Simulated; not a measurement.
# Tl2Pr6, PBE +U: a self-consistent calculation at fixed positions

Program: an electronic-structure code (development build), plane waves with its own PAW datasets. The cell is strained, with displaced atoms. It was generated, and needn't be a real material.

## Input

Lengths are in Å, energies in eV and positions fractional. Keys for the starting density, mixing and convergence are left out.

```yaml
crystal:
  lattice:
    - [10.000322, 0.111312, -0.028732]
    - [0.055656, 4.972016, 0.036445]
    - [-0.014366, 0.036445, 4.880099]
  atoms:
    - { symbol: Tl, position: [0.00782, 0.985341, 0.998137] }
    - { symbol: Tl, position: [0.505089, 0.981694, 0.018225] }
    - { symbol: Pr, position: [0.992823, 0.503849, 0.49645], spin: 2.0 }
    - { symbol: Pr, position: [0.495314, 0.48155, 0.508232], spin: 2.0 }
    - { symbol: Pr, position: [0.246822, 0.003224, 0.486082], spin: 2.0 }
    - { symbol: Pr, position: [0.749355, 0.98545, 0.521379], spin: 2.0 }
    - { symbol: Pr, position: [0.243125, 0.518425, 0.99963], spin: 2.0 }
    - { symbol: Pr, position: [0.751239, 0.506393, 0.99241], spin: 2.0 }
kpoints:
  mp_grid: { grid: [2, 4, 4], shift: [0.0, 0.0, 0.5] }
magnetization:
  spin_polarized: true
scf:
  occupations: { method: fermi_dirac }
hamiltonian:
  pseudopotentials: { kind: paw }
  xc: pbe
  hubbard:
    projectors: all-electron-ortho-atomic
    sites: [{ species: Pr, l: f, u_eff: 6.14 }]
basis:
  ecutwfc: 420
```

## Result

- Free energy: -64493.2257 eV per cell, -8061.6532 eV per atom (its zero depends on the PAW datasets)
- Energy extrapolated to zero smearing: -64493.0877 eV per cell
- Valence electrons: 104
- k-points at the start of the run: 16
- Spin: collinear
- Total spin moment of the cell: about 14.6 μB

Electrons near each atom are the smooth valence density's integral over a sphere (radii in Å: Tl 1.40, Pr 1.40). The spheres may overlap, only waves up to 11 Å⁻¹ are summed, and the values aren't ionic charges. The spin moments are the program's own, from other spheres that don't overlap.

| Atom | Electrons | Spin moment, μB |
|---|---|---|
| Tl 1 | 11.41 | -0.02 |
| Tl 2 | 11.39 | -0.02 |
| Pr 3 | 10.48 | 2.23 |
| Pr 4 | 10.45 | 2.23 |
| Pr 5 | 10.47 | 2.24 |
| Pr 6 | 10.48 | 2.22 |
| Pr 7 | 10.48 | 2.24 |
| Pr 8 | 10.49 | 2.24 |

Long-wave Fourier components of the smooth valence density, as its integral over the cell times exp(-iG·r), in electrons:

| h k l | d, Å | Re | Im |
|---|---|---|---|
| 1 0 0 | 9.998 | 0.79 | -0.01 |
| 2 0 0 | 4.999 | 1.81 | -1.39 |
| 0 1 0 | 4.971 | 1.88 | 3.38 |
| 0 0 1 | 4.880 | 1.99 | 0.11 |
| 1 1 0 | 4.491 | -0.68 | 0.63 |
| 1 -1 0 | 4.412 | 0.00 | -1.40 |
| 1 0 -1 | 4.396 | 2.55 | -0.82 |
| 1 0 1 | 4.375 | -1.86 | 0.30 |
| 2 1 0 | 3.565 | 2.84 | -2.69 |
| 0 1 1 | 3.508 | 2.70 | 1.80 |
| 2 0 -1 | 3.502 | 2.66 | -1.18 |
| 2 -1 0 | 3.486 | 2.43 | -1.66 |
| 2 0 1 | 3.481 | 2.53 | -3.72 |
| 0 1 -1 | 3.457 | 2.67 | 3.83 |

This state isn't known to be the ground state. An open f shell has many self-consistent states, and a run often ends in a higher one.
